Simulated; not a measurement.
# Au2Yb2Si4, PBE: a self-consistent calculation at fixed positions

Program: an electronic-structure code (development build), plane waves with its own PAW datasets. The cell is a known structure type with other elements put in, then strained and with its atoms displaced. It was generated, and needn't be a real material.

## Input

Lengths are in Å, energies in eV and positions fractional. Keys for the starting density, mixing and convergence are left out.

```yaml
crystal:
  lattice:
    - [4.12732, 0.020948, -0.051227]
    - [2.038537, -5.072052, -0.056281]
    - [0.090174, -0.045012, -7.280848]
  atoms:
    - { symbol: Au, position: [0.781525, 0.438815, 0.756245] }
    - { symbol: Au, position: [0.235356, 0.550617, 0.245249] }
    - { symbol: Yb, position: [0.060616, 0.852931, 0.74803] }
    - { symbol: Yb, position: [0.909, 0.147535, 0.263768] }
    - { symbol: Si, position: [0.354806, 0.301696, 0.965304] }
    - { symbol: Si, position: [0.636548, 0.700639, 0.444734] }
    - { symbol: Si, position: [0.615863, 0.720942, 0.045722] }
    - { symbol: Si, position: [0.354992, 0.285772, 0.563059] }
kpoints:
  mp_grid: { grid: [5, 4, 3], shift: [0.0, 0.0, 0.5] }
magnetization:
  spin_polarized: false
scf:
  occupations: { method: fermi_dirac }
  lower_state_search: "off"
hamiltonian:
  pseudopotentials: { kind: paw }
  xc: pbe
basis:
  ecutwfc: 420
```

## Result

- Free energy: -56433.5590 eV per cell, -7054.1949 eV per atom (its zero depends on the PAW datasets)
- Energy extrapolated to zero smearing: -56433.4414 eV per cell
- Valence electrons: 102
- k-points at the start of the run: 31
- Spin: not polarised

Electrons near each atom are the smooth valence density's integral over a sphere (radii in Å: Au 1.40, Yb 1.40, Si 1.40). The spheres may overlap, only waves up to 11 Å⁻¹ are summed, and the values aren't ionic charges.

| Atom | Electrons |
|---|---|
| Au 1 | 18.12 |
| Au 2 | 18.17 |
| Yb 3 | 22.10 |
| Yb 4 | 22.11 |
| Si 5 | 3.34 |
| Si 6 | 3.25 |
| Si 7 | 3.27 |
| Si 8 | 3.25 |

Long-wave Fourier components of the smooth valence density, as its integral over the cell times exp(-iG·r), in electrons:

| h k l | d, Å | Re | Im |
|---|---|---|---|
| 0 0 1 | 7.279 | -0.76 | 0.01 |
| 0 1 0 | 5.082 | -7.64 | -0.99 |
| 0 1 1 | 4.191 | -20.4 | 1.53 |
| 0 1 -1 | 4.143 | 16.2 | 0.68 |
| 1 0 0 | 3.837 | 32.1 | 2.67 |
| 1 1 0 | 3.810 | 34.9 | 2.84 |
| 0 0 2 | 3.639 | -57.7 | 2.63 |
| 1 0 1 | 3.420 | -9.73 | 2.25 |
| 1 1 1 | 3.414 | 7.28 | -1.52 |
| 1 0 -1 | 3.369 | 6.59 | -3.84 |
| 1 1 -1 | 3.338 | -9.88 | 2.32 |
| 0 1 2 | 2.976 | 4.18 | 1.76 |
| 0 1 -2 | 2.942 | -1.37 | -0.60 |
| 1 1 2 | 2.669 | -30.0 | -0.36 |

This state isn't known to be the ground state.
